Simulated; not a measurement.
# Mg4O3H4F4, a composed functional: a self-consistent calculation at fixed positions

Program: an electronic-structure code (development build), plane waves with its own PAW datasets. The cell is a crystal's, with a point defect. It was generated, and needn't be a real material.

## Input

Lengths are in Å, energies in eV and positions fractional. Keys for the starting density, mixing and convergence are left out.

```yaml
crystal:
  lattice:
    - [10.281747, -0.022501, -0.003874]
    - [-0.006824, 3.133931, 0.004486]
    - [-0.001788, 0.006828, 4.722137]
  atoms:
    - { symbol: Mg, position: [0.13132, 0.748252, 0.509484] }
    - { symbol: Mg, position: [0.367147, 0.245692, 0.012801] }
    - { symbol: Mg, position: [0.631316, 0.749967, 0.995482] }
    - { symbol: Mg, position: [0.868926, 0.252568, 0.487086] }
    - { symbol: O, position: [0.451355, 0.75288, 0.781955] }
    - { symbol: O, position: [0.046998, 0.24945, 0.281256] }
    - { symbol: O, position: [0.548634, 0.250164, 0.220335] }
    - { symbol: H, position: [0.925104, 0.748063, 0.920057] }
    - { symbol: H, position: [0.575157, 0.254241, 0.416473] }
    - { symbol: H, position: [0.424776, 0.749947, 0.583825] }
    - { symbol: H, position: [0.075677, 0.253071, 0.086274] }
    - { symbol: F, position: [0.203937, 0.250191, 0.750565] }
    - { symbol: F, position: [0.295673, 0.751869, 0.245757] }
    - { symbol: F, position: [0.704091, 0.249821, 0.747301] }
    - { symbol: F, position: [0.795479, 0.749092, 0.260897] }
kpoints:
  mp_grid: { grid: [2, 6, 4], shift: [0.5, 0.0, 0.5] }
magnetization:
  spin_polarized: false
scf:
  occupations: { method: fermi_dirac, width: 0.0148 }
  lower_state_search: "off"
hamiltonian:
  pseudopotentials: { kind: paw }
  xc: { exchange: { pbe: 0.75, b88: 0.25 }, correlation: lyp }
basis:
  ecutwfc: 420
```

## Result

- Free energy: -12723.7768 eV per cell, -848.2518 eV per atom (its zero depends on the PAW datasets)
- Energy extrapolated to zero smearing: -12723.7768 eV per cell
- Valence electrons: 90
- k-points at the start of the run: 24
- Spin: not polarised

Electrons near each atom are the smooth valence density's integral over a sphere (radii in Å: Mg 1.40, O 0.95, H 0.66, F 0.96). The spheres may overlap, only waves up to 11 Å⁻¹ are summed, and the values aren't ionic charges.

| Atom | Electrons |
|---|---|
| Mg 1 | 9.35 |
| Mg 2 | 9.54 |
| Mg 3 | 9.48 |
| Mg 4 | 9.23 |
| O 5 | 5.91 |
| O 6 | 5.91 |
| O 7 | 5.92 |
| H 8 | 0.56 |
| H 9 | 1.06 |
| H 10 | 1.03 |
| H 11 | 1.04 |
| F 12 | 6.75 |
| F 13 | 6.75 |
| F 14 | 6.74 |
| F 15 | 6.75 |

Long-wave Fourier components of the smooth valence density, as its integral over the cell times exp(-iG·r), in electrons:

| h k l | d, Å | Re | Im |
|---|---|---|---|
| 1 0 0 | 10.282 | -5.48 | -1.71 |
| 2 0 0 | 5.141 | -8.90 | -2.95 |
| 0 0 1 | 4.722 | 0.98 | -5.84 |
| 1 0 -1 | 4.292 | -24.3 | 4.39 |
| 1 0 1 | 4.290 | -20.9 | -5.02 |
| 2 0 -1 | 3.479 | -4.13 | 4.59 |
| 2 0 1 | 3.476 | 6.22 | -3.17 |
| 3 0 0 | 3.427 | -2.64 | -3.37 |
| 0 1 0 | 3.134 | 0.10 | -4.40 |
| 1 -1 0 | 3.001 | -1.61 | 3.88 |
| 1 1 0 | 2.994 | 0.89 | -4.45 |
| 3 0 -1 | 2.775 | 17.2 | 4.22 |
| 3 0 1 | 2.773 | 24.1 | -1.42 |
| 2 -1 0 | 2.681 | -6.77 | 3.46 |

This state isn't known to be the ground state.
